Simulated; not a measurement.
# I3F6Tl, PBE: a self-consistent calculation at fixed positions

Program: an electronic-structure code (development build), plane waves with its own PAW datasets. The cell is a slab in vacuum. It was generated, and needn't be a real material.

## Input

Lengths are in Å, energies in eV and positions fractional. Keys for the starting density, mixing and convergence are left out.

```yaml
crystal:
  lattice:
    - [6.777061, 0.0, 0.0]
    - [-0.07349, 6.678973, 0.0]
    - [0.0, 0.0, 14.900222]
  atoms:
    - { symbol: I, position: [0.567036, 0.581504, 0.043088] }
    - { symbol: F, position: [0.863142, 0.302492, 0.046211] }
    - { symbol: F, position: [0.27958, 0.873073, 0.044329] }
    - { symbol: I, position: [0.56168, 0.088693, 0.203245] }
    - { symbol: I, position: [0.058562, 0.591104, 0.201409] }
    - { symbol: F, position: [0.205969, 0.220117, 0.129779] }
    - { symbol: F, position: [0.709956, 0.736552, 0.254931] }
    - { symbol: F, position: [0.414087, 0.456411, 0.266216] }
    - { symbol: F, position: [0.926796, 0.931917, 0.137994] }
    - { symbol: Tl, position: [0.06253, 0.070974, 0.044218] }
kpoints:
  mp_grid: { grid: [3, 3, 1], shift: [0.0, 0.5, 0.0] }
magnetization:
  spin_polarized: false
scf:
  occupations: { method: fermi_dirac }
  lower_state_search: "off"
hamiltonian:
  pseudopotentials: { kind: paw }
  xc: pbe
basis:
  ecutwfc: 420
```

## Result

- Free energy: -38820.5474 eV per cell, -3882.0547 eV per atom (its zero depends on the PAW datasets)
- Energy extrapolated to zero smearing: -38820.3583 eV per cell
- Valence electrons: 106
- k-points at the start of the run: 5
- Spin: not polarised

Electrons near each atom are the smooth valence density's integral over a sphere (radii in Å: I 1.40, F 0.96, Tl 1.40). The spheres may overlap, only waves up to 11 Å⁻¹ are summed, and the values aren't ionic charges.

| Atom | Electrons |
|---|---|
| I 1 | 14.81 |
| F 2 | 6.62 |
| F 3 | 6.65 |
| I 4 | 14.66 |
| I 5 | 14.65 |
| F 6 | 6.74 |
| F 7 | 6.46 |
| F 8 | 6.45 |
| F 9 | 6.72 |
| Tl 10 | 11.88 |

Long-wave Fourier components of the smooth valence density, as its integral over the cell times exp(-iG·r), in electrons:

| h k l | d, Å | Re | Im |
|---|---|---|---|
| 0 0 1 | 14.900 | 59.3 | -67.7 |
| 0 0 2 | 7.450 | -5.89 | -50.0 |
| 1 0 0 | 6.777 | -0.02 | 0.29 |
| 0 1 0 | 6.679 | -0.33 | 2.35 |
| 1 0 1 | 6.169 | 6.49 | -0.51 |
| 1 0 -1 | 6.169 | 4.46 | -3.32 |
| 0 1 1 | 6.095 | 7.15 | -0.19 |
| 0 1 -1 | 6.095 | 2.18 | -2.93 |
| 1 0 2 | 5.013 | 2.74 | -12.2 |
| 1 0 -2 | 5.013 | 8.47 | 6.09 |
| 0 1 2 | 4.973 | 1.46 | -11.9 |
| 0 1 -2 | 4.973 | 8.00 | 4.15 |
| 0 0 3 | 4.967 | -4.51 | -5.09 |
| 1 -1 0 | 4.783 | 10.7 | -0.86 |

This state isn't known to be the ground state.
